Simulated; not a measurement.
# SrCu2S2, PBE0: a self-consistent calculation at fixed positions

Program: an electronic-structure code (development build), plane waves with its own PAW datasets. The cell is a known structure type with other elements put in, then strained and with its atoms displaced. It was generated, and needn't be a real material.

## Input

Lengths are in Å, energies in eV and positions fractional. Keys for the starting density, mixing and convergence are left out.

```yaml
crystal:
  lattice:
    - [-2.766358, 2.802532, 0.025373]
    - [2.858263, 0.152376, 6.710058]
    - [2.805583, 2.841564, 0.085293]
  atoms:
    - { symbol: Sr, position: [0.50673, 0.999476, 0.48994] }
    - { symbol: Cu, position: [0.255437, 0.500822, 0.240605], spin: 1.0 }
    - { symbol: Cu, position: [0.745659, 0.4979, 0.744227], spin: 1.0 }
    - { symbol: S, position: [0.150162, 0.290731, 0.850611] }
    - { symbol: S, position: [0.863774, 0.714456, 0.14811] }
kpoints:
  mp_grid: { grid: [3, 2, 3], shift: [0, 0, 0] }
magnetization:
  spin_polarized: true
scf:
  occupations: { method: fermi_dirac, width: 0.1155 }
hamiltonian:
  pseudopotentials: { kind: paw }
  xc: pbe0
basis:
  ecutwfc: 420
```

## Result

The hybrid ran on the mesh above. Its free energy and density were then corrected to a 5×3×5 mesh, by adding the change that a PBE run showed between the two meshes.

- Free energy: -18605.4350 eV per cell, -3721.0870 eV per atom (its zero depends on the PAW datasets)
- Valence electrons: 60
- k-points at the start of the run: 10
- Spin: collinear, with every site's spin moment under 0.01 μB

Electrons near each atom are the smooth valence density's integral over a sphere (radii in Å: Sr 1.40, Cu 1.40, S 1.32). The spheres may overlap, only waves up to 11 Å⁻¹ are summed, and the values aren't ionic charges.

| Atom | Electrons |
|---|---|
| Sr 1 | 7.89 |
| Cu 2 | 18.53 |
| Cu 3 | 18.55 |
| S 4 | 5.40 |
| S 5 | 5.39 |

Long-wave Fourier components of the smooth valence density, as its integral over the cell times exp(-iG·r), in electrons:

| h k l | d, Å | Re | Im |
|---|---|---|---|
| 0 1 0 | 6.675 | -30.2 | -0.07 |
| 0 1 1 | 3.869 | -1.06 | -0.46 |
| 1 0 0 | 3.789 | -2.13 | 0.05 |
| 0 0 1 | 3.779 | -0.95 | -0.34 |
| 1 -1 0 | 3.764 | -0.51 | 0.13 |
| 0 2 0 | 3.337 | 30.0 | 0.47 |
| 0 2 1 | 3.036 | -9.65 | -0.20 |
| 1 1 0 | 2.967 | -7.99 | 0.46 |
| 1 -2 0 | 2.931 | -9.36 | 0.27 |
| 0 1 -1 | 2.909 | -9.52 | 0.39 |
| 1 0 1 | 2.820 | -19.4 | -1.37 |
| 1 -1 -1 | 2.785 | -19.5 | 0.96 |
| 1 1 1 | 2.635 | 30.6 | 1.46 |
| 1 -2 -1 | 2.590 | 30.2 | -2.02 |

This state isn't known to be the ground state.
